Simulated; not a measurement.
# Ge4Cu2Fe4, PBE: a self-consistent calculation at fixed positions

Program: an electronic-structure code (development build), plane waves with its own PAW datasets. The cell is strained, with displaced atoms. It was generated, and needn't be a real material.

## Input

Lengths are in Å, energies in eV and positions fractional. Keys for the starting density, mixing and convergence are left out.

```yaml
crystal:
  lattice:
    - [4.937882, 0.016389, -0.029492]
    - [0.013071, 3.89293, 0.060325]
    - [-0.040151, 0.102979, 6.667081]
  atoms:
    - { symbol: Ge, position: [0.246337, 0.480856, 0.805469] }
    - { symbol: Ge, position: [0.749429, 0.47275, 0.212634] }
    - { symbol: Cu, position: [0.977037, 0.993874, 0.995685] }
    - { symbol: Cu, position: [0.553024, 0.965669, 0.984429] }
    - { symbol: Fe, position: [0.196394, 0.519754, 0.132227] }
    - { symbol: Fe, position: [0.768742, 0.499789, 0.836328] }
    - { symbol: Fe, position: [0.988455, 0.50739, 0.506898] }
    - { symbol: Fe, position: [0.482488, 0.463736, 0.510365] }
    - { symbol: Ge, position: [0.234506, 0.014783, 0.403688] }
    - { symbol: Ge, position: [0.763378, 0.98838, 0.632381] }
kpoints:
  mp_grid: { grid: [4, 5, 3], shift: [0.0, 0.5, 0.5] }
magnetization:
  spin_polarized: false
scf:
  occupations: { method: fermi_dirac }
  lower_state_search: "off"
hamiltonian:
  pseudopotentials: { kind: paw }
  xc: pbe
basis:
  ecutwfc: 420
```

## Result

- Free energy: -48351.1852 eV per cell, -4835.1185 eV per atom (its zero depends on the PAW datasets)
- Energy extrapolated to zero smearing: -48351.0282 eV per cell
- Valence electrons: 158
- k-points at the start of the run: 31
- Spin: not polarised

Electrons near each atom are the smooth valence density's integral over a sphere (radii in Å: Ge 1.40, Cu 1.40, Fe 1.40). The spheres may overlap, only waves up to 11 Å⁻¹ are summed, and the values aren't ionic charges.

| Atom | Electrons |
|---|---|
| Ge 1 | 13.49 |
| Ge 2 | 13.33 |
| Cu 3 | 19.25 |
| Cu 4 | 19.03 |
| Fe 5 | 16.13 |
| Fe 6 | 16.41 |
| Fe 7 | 16.51 |
| Fe 8 | 16.34 |
| Ge 9 | 13.23 |
| Ge 10 | 13.45 |

Long-wave Fourier components of the smooth valence density, as its integral over the cell times exp(-iG·r), in electrons:

| h k l | d, Å | Re | Im |
|---|---|---|---|
| 0 0 1 | 6.664 | 11.9 | 7.35 |
| 1 0 0 | 4.938 | 9.51 | 8.22 |
| 1 0 -1 | 3.991 | 17.2 | 9.76 |
| 1 0 1 | 3.944 | -11.0 | 3.98 |
| 0 1 0 | 3.892 | -19.8 | -0.08 |
| 0 1 1 | 3.407 | 18.0 | 7.60 |
| 0 0 2 | 3.332 | 33.3 | 1.12 |
| 0 1 -1 | 3.316 | 19.2 | 5.48 |
| 1 1 0 | 3.067 | -4.25 | 7.91 |
| 1 -1 0 | 3.046 | -1.81 | 5.46 |
| 1 -1 -1 | 2.804 | 9.13 | 10.5 |
| 1 1 1 | 2.804 | -14.7 | 1.90 |
| 1 0 -2 | 2.778 | -6.60 | 0.29 |
| 1 1 -1 | 2.768 | 10.9 | 7.72 |

This state isn't known to be the ground state.
